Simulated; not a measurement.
# Sb2Te3, HSE06: a self-consistent calculation at fixed positions

Program: an electronic-structure code (development build), plane waves with its own PAW datasets. The cell is strained, with displaced atoms. It was generated, and needn't be a real material.

## Input

Lengths are in Å, energies in eV and positions fractional. Keys for the starting density, mixing and convergence are left out.

```yaml
crystal:
  lattice:
    - [4.321943, -0.049219, 0.028442]
    - [-2.203597, 3.776694, 0.043663]
    - [-2.108347, 1.432362, 10.072718]
  atoms:
    - { symbol: Sb, position: [0.626804, 0.434898, 0.792729] }
    - { symbol: Sb, position: [0.395285, 0.613896, 0.202447] }
    - { symbol: Te, position: [0.771309, 0.197131, 0.364489] }
    - { symbol: Te, position: [0.198218, 0.790106, 0.624801] }
    - { symbol: Te, position: [0.995548, 0.994372, 0.992993] }
kpoints:
  mp_grid: { grid: [3, 3, 1], shift: [0, 0, 0] }
magnetization:
  spin_polarized: false
scf:
  occupations: { method: methfessel_paxton, width: 0.0443 }
hamiltonian:
  pseudopotentials: { kind: paw }
  xc: hse06
basis:
  ecutwfc: 420
```

## Result

The hybrid ran on the mesh above. Its free energy and density were then corrected to a 5×5×2 mesh, by adding the change that a PBE run showed between the two meshes.

- Free energy: -33930.9100 eV per cell, -6786.1820 eV per atom (its zero depends on the PAW datasets)
- Valence electrons: 78
- k-points at the start of the run: 5
- Spin: not polarised

Electrons near each atom are the smooth valence density's integral over a sphere (radii in Å: Sb 1.40, Te 1.40). The spheres may overlap, only waves up to 11 Å⁻¹ are summed, and the values aren't ionic charges.

| Atom | Electrons |
|---|---|
| Sb 1 | 12.86 |
| Sb 2 | 12.86 |
| Te 3 | 14.04 |
| Te 4 | 14.05 |
| Te 5 | 14.05 |

Long-wave Fourier components of the smooth valence density, as the integral over the cell of the density times exp(-iG·r), in electrons:

| h k l | d, Å | Re | Im |
|---|---|---|---|
| 0 0 1 | 10.063 | 2.36 | 0.10 |
| 0 0 2 | 5.032 | -8.87 | 0.39 |
| 1 -1 -1 | 3.754 | -1.18 | -1.64 |
| 0 1 0 | 3.707 | 0.25 | 3.25 |
| 1 0 0 | 3.692 | 0.74 | 1.82 |
| 0 1 1 | 3.666 | -3.11 | -1.32 |
| 1 -1 0 | 3.665 | -2.39 | -0.68 |
| 1 0 -1 | 3.578 | 0.64 | -2.03 |
| 1 -1 -2 | 3.386 | 7.32 | -1.89 |
| 1 0 1 | 3.364 | 5.35 | 3.11 |
| 0 0 3 | 3.354 | 11.6 | 2.31 |
| 0 1 -1 | 3.317 | 6.37 | 2.34 |
| 0 1 2 | 3.231 | 46.9 | 0.99 |
| 1 -1 1 | 3.200 | 47.1 | 3.86 |

This state isn't known to be the ground state.
